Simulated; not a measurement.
# Hf4Ge4Te15, a composed functional: a self-consistent calculation at fixed positions

Program: an electronic-structure code (development build), plane waves with its own PAW datasets. The cell is a crystal's, with a point defect. It was generated, and needn't be a real material.

## Input

Lengths are in Å, energies in eV and positions fractional. Keys for the starting density, mixing and convergence are left out.

```yaml
crystal:
  lattice:
    - [7.956359, 0.003392, 0.005756]
    - [1.98569, -7.930098, -0.001179]
    - [3.970243, -0.001906, -10.936862]
  atoms:
    - { symbol: Hf, position: [0.416851, 0.691568, 0.786692] }
    - { symbol: Hf, position: [0.905981, 0.688374, 0.783059] }
    - { symbol: Hf, position: [0.054524, 0.286371, 0.257615] }
    - { symbol: Hf, position: [0.564819, 0.294594, 0.270722] }
    - { symbol: Ge, position: [0.394552, 0.518674, 0.468143] }
    - { symbol: Ge, position: [0.883107, 0.515125, 0.443468] }
    - { symbol: Ge, position: [0.420658, 0.4291, 0.950445] }
    - { symbol: Ge, position: [0.892687, 0.448989, 0.961429] }
    - { symbol: Te, position: [0.123047, 0.951981, 0.73324] }
    - { symbol: Te, position: [0.632672, 0.936565, 0.74758] }
    - { symbol: Te, position: [0.364895, 0.028618, 0.230964] }
    - { symbol: Te, position: [0.857195, 0.032467, 0.261777] }
    - { symbol: Te, position: [0.09897, 0.770248, 0.967923] }
    - { symbol: Te, position: [0.546072, 0.780675, 0.966003] }
    - { symbol: Te, position: [0.2208, 0.178074, 0.458276] }
    - { symbol: Te, position: [0.748519, 0.180212, 0.488298] }
    - { symbol: Te, position: [0.298971, 0.397116, 0.716901] }
    - { symbol: Te, position: [0.791088, 0.438753, 0.694202] }
    - { symbol: Te, position: [0.262873, 0.557399, 0.208113] }
    - { symbol: Te, position: [0.737881, 0.555992, 0.205432] }
    - { symbol: Te, position: [0.17167, 0.255847, 0.998524] }
    - { symbol: Te, position: [0.694494, 0.228493, 0.008364] }
    - { symbol: Te, position: [0.551998, 0.781316, 0.522595] }
kpoints:
  mp_grid: { grid: [3, 3, 2], shift: [0.0, 0.0, 0.0] }
magnetization:
  spin_polarized: false
scf:
  occupations: { method: fermi_dirac }
  lower_state_search: "off"
hamiltonian:
  pseudopotentials: { kind: paw }
  xc: { exchange: r2scan, correlation: pbesol }
basis:
  ecutwfc: 500
```

## Result

- Free energy: -185285.5474 eV per cell, -8055.8934 eV per atom (its zero depends on the PAW datasets)
- Energy extrapolated to zero smearing: -185285.4372 eV per cell
- Valence electrons: 400
- k-points at the start of the run: 10
- Spin: not polarised

Electrons near each atom are the smooth valence density's integral over a sphere (radii in Å: Hf 1.40, Ge 1.40, Te 1.40). The spheres may overlap, only waves up to 11 Å⁻¹ are summed, and the values aren't ionic charges.

| Atom | Electrons |
|---|---|
| Hf 1 | 24.02 |
| Hf 2 | 23.88 |
| Hf 3 | 23.91 |
| Hf 4 | 23.90 |
| Ge 5 | 12.60 |
| Ge 6 | 12.65 |
| Ge 7 | 12.87 |
| Ge 8 | 12.99 |
| Te 9 | 14.09 |
| Te 10 | 14.26 |
| Te 11 | 14.17 |
| Te 12 | 14.21 |
| Te 13 | 14.17 |
| Te 14 | 14.21 |
| Te 15 | 14.09 |
| Te 16 | 14.07 |
| Te 17 | 14.10 |
| Te 18 | 14.18 |
| Te 19 | 14.13 |
| Te 20 | 14.20 |
| Te 21 | 14.29 |
| Te 22 | 14.23 |
| Te 23 | 14.06 |

Long-wave Fourier components of the smooth valence density, as its integral over the cell times exp(-iG·r), in electrons:

| h k l | d, Å | Re | Im |
|---|---|---|---|
| 0 0 1 | 10.940 | 20.4 | 1.69 |
| 0 1 0 | 7.931 | -55.3 | -20.6 |
| 1 0 0 | 7.283 | -16.3 | 7.96 |
| 1 0 1 | 7.276 | 8.32 | -15.0 |
| 0 1 1 | 6.423 | -99.6 | 13.3 |
| 0 1 -1 | 6.419 | 77.5 | 22.1 |
| 1 1 0 | 6.104 | -1.64 | -22.1 |
| 1 1 1 | 6.102 | 2.82 | 4.98 |
| 0 0 2 | 5.470 | -53.2 | 35.0 |
| 1 0 -1 | 5.305 | 7.93 | -5.77 |
| 1 0 2 | 5.297 | -7.48 | 4.67 |
| 1 -1 0 | 4.841 | 3.58 | 15.2 |
| 1 -1 1 | 4.838 | -9.51 | -4.68 |
| 1 1 -1 | 4.793 | 4.19 | 14.9 |

This state isn't known to be the ground state.
